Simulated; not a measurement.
# O4N8, r2SCAN: a self-consistent calculation at fixed positions

Program: an electronic-structure code (development build), plane waves with its own PAW datasets. The cell is disordered. It was generated, and needn't be a real material.

## Input

Lengths are in Å, energies in eV and positions fractional. Keys for the starting density, mixing and convergence are left out.

```yaml
crystal:
  lattice:
    - [6.225908, 0.268513, -0.860305]
    - [0.798258, 6.440405, 0.275912]
    - [-0.456465, -1.475138, 4.796862]
  atoms:
    - { symbol: O, position: [0.565941, 0.504731, 0.278066] }
    - { symbol: O, position: [0.946657, 0.776453, 0.677647] }
    - { symbol: O, position: [0.620361, 0.995237, 0.849778] }
    - { symbol: O, position: [0.207606, 0.485473, 0.847323] }
    - { symbol: "N", position: [0.2149, 0.979076, 0.512284] }
    - { symbol: "N", position: [0.274435, 0.082595, 0.054024] }
    - { symbol: "N", position: [0.472441, 0.263473, 0.548561] }
    - { symbol: "N", position: [0.895968, 0.250867, 0.836329] }
    - { symbol: "N", position: [0.107379, 0.487164, 0.307607] }
    - { symbol: "N", position: [0.628273, 0.888311, 0.313368] }
    - { symbol: "N", position: [0.854876, 0.184596, 0.302481] }
    - { symbol: "N", position: [0.640474, 0.603886, 0.852957] }
kpoints:
  mp_grid: { grid: [3, 3, 4], shift: [0.0, 0.0, 0.5] }
magnetization:
  spin_polarized: false
scf:
  occupations: { method: fermi_dirac }
  lower_state_search: "off"
hamiltonian:
  pseudopotentials: { kind: paw }
  xc: r2scan
basis:
  ecutwfc: 500
```

## Result

- Free energy: -5281.0969 eV per cell, -440.0914 eV per atom (its zero depends on the PAW datasets)
- Energy extrapolated to zero smearing: -5280.8240 eV per cell
- Valence electrons: 64
- k-points at the start of the run: 18
- Spin: not polarised

Electrons near each atom are the smooth valence density's integral over a sphere (radii in Å: O 0.95, N 1.02). The spheres may overlap, only waves up to 11 Å⁻¹ are summed, and the values aren't ionic charges.

| Atom | Electrons |
|---|---|
| O 1 | 5.07 |
| O 2 | 5.05 |
| O 3 | 5.08 |
| O 4 | 5.06 |
| N 5 | 3.91 |
| N 6 | 3.91 |
| N 7 | 3.91 |
| N 8 | 3.91 |
| N 9 | 3.88 |
| N 10 | 3.90 |
| N 11 | 3.91 |
| N 12 | 3.89 |

Long-wave Fourier components of the smooth valence density, as the integral over the cell of the density times exp(-iG·r), in electrons:

| h k l | d, Å | Re | Im |
|---|---|---|---|
| 0 1 0 | 6.237 | 0.40 | -3.97 |
| 1 0 0 | 6.086 | -2.65 | 3.05 |
| 0 0 1 | 4.766 | -1.00 | 3.58 |
| 1 1 0 | 4.601 | -4.14 | 2.73 |
| 0 1 -1 | 4.302 | 1.62 | -3.06 |
| 1 0 -1 | 4.181 | -0.90 | -3.45 |
| 1 -1 0 | 4.146 | 1.86 | 3.00 |
| 1 1 -1 | 4.025 | 3.64 | -0.45 |
| 1 0 1 | 3.433 | -1.25 | 4.45 |
| 0 1 1 | 3.421 | -4.83 | 0.46 |
| 1 -1 1 | 3.157 | 0.33 | 6.71 |
| 0 2 0 | 3.118 | 9.47 | -0.86 |
| 1 -1 -1 | 3.099 | -3.58 | 8.14 |
| 2 0 0 | 3.043 | -0.05 | -9.30 |

This state isn't known to be the ground state.
